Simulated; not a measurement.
# Cu2ZnSnS4, r2SCAN +U: a self-consistent calculation at fixed positions

Program: an electronic-structure code (development build), plane waves with its own PAW datasets. The cell matches entry 4328658 of the Crystallography Open Database, at 1.020 times its volume per atom.

## Input

Lengths are in Å, energies in eV and positions fractional. Keys for the starting density, mixing and convergence are left out.

```yaml
crystal:
  lattice:
    - [-2.7351253, 2.7351253, 5.46078824]
    - [2.7351253, -2.7351253, 5.46078824]
    - [2.7351253, 2.7351253, -5.46078824]
  atoms:
    - { symbol: Cu, position: [0.0, 0.0, 0.0] }
    - { symbol: Cu, position: [0.75, 0.25, 0.5] }
    - { symbol: Zn, position: [0.25, 0.75, 0.5] }
    - { symbol: Sn, position: [0.5, 0.5, 0.0] }
    - { symbol: S, position: [0.37161, 0.88441, 0.9996] }
    - { symbol: S, position: [0.11559, 0.11519, 0.4872] }
    - { symbol: S, position: [0.88481, 0.37201, 0.0004] }
    - { symbol: S, position: [0.62799, 0.62839, 0.5128] }
kpoints:
  mp_grid: { grid: [4, 4, 5], shift: [0.5, 0.5, 0.0] }
magnetization:
  spin_polarized: true
scf:
  occupations: { method: cold, width: 0.0594 }
hamiltonian:
  pseudopotentials: { kind: paw }
  xc: r2scan
  hubbard:
    projectors: all-electron-ortho-atomic
    sites: [{ species: Cu, l: d, u_eff: 2.79 }]
basis:
  ecutwfc: 500
```

## Result

- Free energy: -26254.1519 eV per cell, -3281.7690 eV per atom (its zero depends on the PAW datasets)
- Energy extrapolated to zero smearing: -26254.1519 eV per cell
- Valence electrons: 88
- k-points at the start of the run: 40
- Spin: collinear, with every site's spin moment under 0.01 μB

Electrons near each atom are the smooth valence density's integral over a sphere (radii in Å: Cu 1.40, Zn 1.40, Sn 1.40, S 1.32). The spheres may overlap, only waves up to 11 Å⁻¹ are summed, and the values aren't ionic charges.

| Atom | Electrons |
|---|---|
| Cu 1 | 18.69 |
| Cu 2 | 18.69 |
| Zn 3 | 11.45 |
| Sn 4 | 12.33 |
| S 5 | 5.45 |
| S 6 | 5.45 |
| S 7 | 5.45 |
| S 8 | 5.45 |

Long-wave Fourier components of the smooth valence density, as its integral over the cell times exp(-iG·r), in electrons:

| h k l | d, Å | Re | Im |
|---|---|---|---|
| 1 1 -1 | 5.461 | 0.14 | 0.00 |
| 0 1 0 | 4.891 | 6.63 | -6.80 |
| 0 1 -1 | 4.891 | 6.63 | 6.80 |
| 1 0 0 | 4.891 | 6.63 | 6.80 |
| 1 0 -1 | 4.891 | 6.63 | -6.80 |
| 0 0 1 | 3.868 | 0.17 | 0.00 |
| 1 -1 0 | 3.868 | 0.17 | 0.00 |
| 0 2 -1 | 3.156 | 46.9 | 11.4 |
| 1 1 0 | 3.156 | 46.9 | -11.4 |
| 1 1 -2 | 3.156 | 46.9 | -11.4 |
| 2 0 -1 | 3.156 | 46.9 | 11.4 |
| 1 2 -2 | 3.031 | 6.32 | -6.27 |
| 2 1 -1 | 3.031 | 6.32 | -6.27 |
| 1 2 -1 | 3.031 | 6.32 | 6.27 |

This state isn't known to be the ground state.
